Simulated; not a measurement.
# Pd10In6, a composed functional: a self-consistent calculation at fixed positions

Program: an electronic-structure code (development build), plane waves with its own PAW datasets. The cell is disordered. It was generated, and needn't be a real material.

## Input

Lengths are in Å, energies in eV and positions fractional. Keys for the starting density, mixing and convergence are left out.

```yaml
crystal:
  lattice:
    - [6.263773, -0.018362, -1.38281]
    - [0.877091, 6.926456, -0.731845]
    - [-0.223528, -0.310619, 6.739953]
  atoms:
    - { symbol: Pd, position: [0.181185, 0.473683, 0.658067] }
    - { symbol: Pd, position: [0.934524, 0.434877, 0.278749] }
    - { symbol: Pd, position: [0.735117, 0.919613, 0.029385] }
    - { symbol: Pd, position: [0.425857, 0.89989, 0.687032] }
    - { symbol: In, position: [0.756601, 0.555684, 0.630174] }
    - { symbol: In, position: [0.3925, 0.182027, 0.453343] }
    - { symbol: In, position: [0.181545, 0.973042, 0.112349] }
    - { symbol: In, position: [0.152086, 0.321346, 0.985304] }
    - { symbol: Pd, position: [0.503236, 0.593068, 0.96186] }
    - { symbol: Pd, position: [0.943066, 0.884807, 0.733613] }
    - { symbol: Pd, position: [0.957377, 0.170565, 0.525114] }
    - { symbol: Pd, position: [0.57218, 0.267441, 0.163852] }
    - { symbol: Pd, position: [0.734969, 0.268396, 0.839325] }
    - { symbol: Pd, position: [0.36647, 0.546564, 0.374229] }
    - { symbol: In, position: [0.017361, 0.802668, 0.359484] }
    - { symbol: In, position: [0.576015, 0.830978, 0.327477] }
kpoints:
  mp_grid: { grid: [3, 3, 3], shift: [0.5, 0.0, 0.5] }
magnetization:
  spin_polarized: false
scf:
  occupations: { method: fermi_dirac, width: 0.0374 }
  lower_state_search: "off"
hamiltonian:
  pseudopotentials: { kind: paw }
  xc: { exchange: r2scan, correlation: pbe }
basis:
  ecutwfc: 500
```

## Result

- Free energy: -103524.1535 eV per cell, -6470.2596 eV per atom (its zero depends on the PAW datasets)
- Energy extrapolated to zero smearing: -103524.1353 eV per cell
- Valence electrons: 258
- k-points at the start of the run: 14
- Spin: not polarised

Electrons near each atom are the smooth valence density's integral over a sphere (radii in Å: Pd 1.40, In 1.40). The spheres may overlap, only waves up to 11 Å⁻¹ are summed, and the values aren't ionic charges.

| Atom | Electrons |
|---|---|
| Pd 1 | 17.46 |
| Pd 2 | 17.42 |
| Pd 3 | 17.41 |
| Pd 4 | 17.22 |
| In 5 | 11.56 |
| In 6 | 11.67 |
| In 7 | 11.66 |
| In 8 | 11.57 |
| Pd 9 | 17.25 |
| Pd 10 | 17.39 |
| Pd 11 | 17.37 |
| Pd 12 | 17.43 |
| Pd 13 | 17.33 |
| Pd 14 | 17.50 |
| In 15 | 11.73 |
| In 16 | 11.72 |

Long-wave Fourier components of the smooth valence density, as its integral over the cell times exp(-iG·r), in electrons:

| h k l | d, Å | Re | Im |
|---|---|---|---|
| 0 1 0 | 6.896 | -7.02 | -8.09 |
| 0 0 1 | 6.491 | -9.56 | 0.57 |
| 1 0 0 | 6.179 | -2.61 | 10.9 |
| 1 0 -1 | 5.101 | -13.4 | 10.9 |
| 0 1 -1 | 5.048 | 13.7 | -11.7 |
| 1 1 0 | 4.871 | 10.4 | 3.32 |
| 1 1 -1 | 4.524 | 5.96 | -0.52 |
| 0 1 1 | 4.459 | 2.34 | 3.61 |
| 1 -1 0 | 4.372 | 3.79 | 23.5 |
| 1 0 1 | 4.035 | -23.1 | 29.8 |
| 1 -1 -1 | 3.778 | 20.2 | -1.70 |
| 1 -1 1 | 3.492 | -1.69 | -1.10 |
| 1 1 1 | 3.473 | 14.7 | 9.84 |
| 0 2 0 | 3.448 | 9.58 | 35.5 |

This state isn't known to be the ground state.
